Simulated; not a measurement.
# Ge2O8Cd2Li4, r2SCAN: a self-consistent calculation at fixed positions

Program: an electronic-structure code (development build), plane waves with its own PAW datasets. The cell is a slab in vacuum. It was generated, and needn't be a real material.

## Input

Lengths are in Å, energies in eV and positions fractional. Keys for the starting density, mixing and convergence are left out.

```yaml
crystal:
  lattice:
    - [6.616786, 0.0, 0.0]
    - [-0.104425, -5.170907, 0.0]
    - [0.0, 0.0, 13.369346]
  atoms:
    - { symbol: Ge, position: [0.49787, 0.012684, 0.086585] }
    - { symbol: Ge, position: [0.963475, 0.456634, 0.344419] }
    - { symbol: O, position: [0.485229, 0.359771, 0.076313] }
    - { symbol: O, position: [0.964044, 0.814521, 0.344258] }
    - { symbol: O, position: [0.274907, 0.88025, 0.150041] }
    - { symbol: O, position: [0.202822, 0.350215, 0.279616] }
    - { symbol: O, position: [0.681386, 0.884486, 0.138519] }
    - { symbol: O, position: [0.751907, 0.337452, 0.285918] }
    - { symbol: Cd, position: [0.985624, 0.985559, 0.072983] }
    - { symbol: Cd, position: [0.477297, 0.468833, 0.364318] }
    - { symbol: Li, position: [0.241923, 0.48808, 0.13232] }
    - { symbol: Li, position: [0.223723, 0.973755, 0.287625] }
    - { symbol: Li, position: [0.737826, 0.485982, 0.136422] }
    - { symbol: Li, position: [0.746676, 0.984033, 0.295755] }
    - { symbol: O, position: [0.982396, 0.415304, 0.063434] }
    - { symbol: O, position: [0.477611, 0.886201, 0.353855] }
kpoints:
  mp_grid: { grid: [3, 4, 1], shift: [0.5, 0.5, 0.0] }
magnetization:
  spin_polarized: false
scf:
  occupations: { method: fermi_dirac }
  lower_state_search: "off"
hamiltonian:
  pseudopotentials: { kind: paw }
  xc: r2scan
basis:
  ecutwfc: 500
```

## Result

- Free energy: -30510.1250 eV per cell, -1906.8828 eV per atom (its zero depends on the PAW datasets)
- Energy extrapolated to zero smearing: -30510.0423 eV per cell
- Valence electrons: 128
- k-points at the start of the run: 6
- Spin: not polarised

Electrons near each atom are the smooth valence density's integral over a sphere (radii in Å: Ge 1.40, O 0.95, Cd 1.40, Li 1.40). The spheres may overlap, only waves up to 11 Å⁻¹ are summed, and the values aren't ionic charges.

| Atom | Electrons |
|---|---|
| Ge 1 | 14.74 |
| Ge 2 | 13.87 |
| O 3 | 5.64 |
| O 4 | 5.62 |
| O 5 | 5.67 |
| O 6 | 5.63 |
| O 7 | 5.90 |
| O 8 | 5.77 |
| Cd 9 | 18.57 |
| Cd 10 | 18.63 |
| Li 11 | 3.43 |
| Li 12 | 3.60 |
| Li 13 | 3.37 |
| Li 14 | 3.91 |
| O 15 | 5.52 |
| O 16 | 5.52 |

Long-wave Fourier components of the smooth valence density, as its integral over the cell times exp(-iG·r), in electrons:

| h k l | d, Å | Re | Im |
|---|---|---|---|
| 0 0 1 | 13.369 | 19.7 | -87.3 |
| 0 0 2 | 6.685 | -5.01 | -2.86 |
| 1 0 0 | 6.615 | -1.51 | 2.06 |
| 1 0 1 | 5.929 | 9.39 | 3.56 |
| 1 0 -1 | 5.929 | 7.34 | -1.86 |
| 0 1 0 | 5.171 | 0.61 | -5.69 |
| 0 1 1 | 4.823 | 28.4 | 3.71 |
| 0 1 -1 | 4.823 | 35.4 | -6.41 |
| 1 0 2 | 4.702 | 1.40 | -4.03 |
| 1 0 -2 | 4.702 | 2.15 | 5.71 |
| 0 0 3 | 4.456 | 36.2 | -47.3 |
| 1 -1 0 | 4.114 | 3.39 | -1.01 |
| 0 1 2 | 4.090 | 16.4 | -37.9 |
| 0 1 -2 | 4.090 | 11.2 | 39.5 |

This state isn't known to be the ground state.
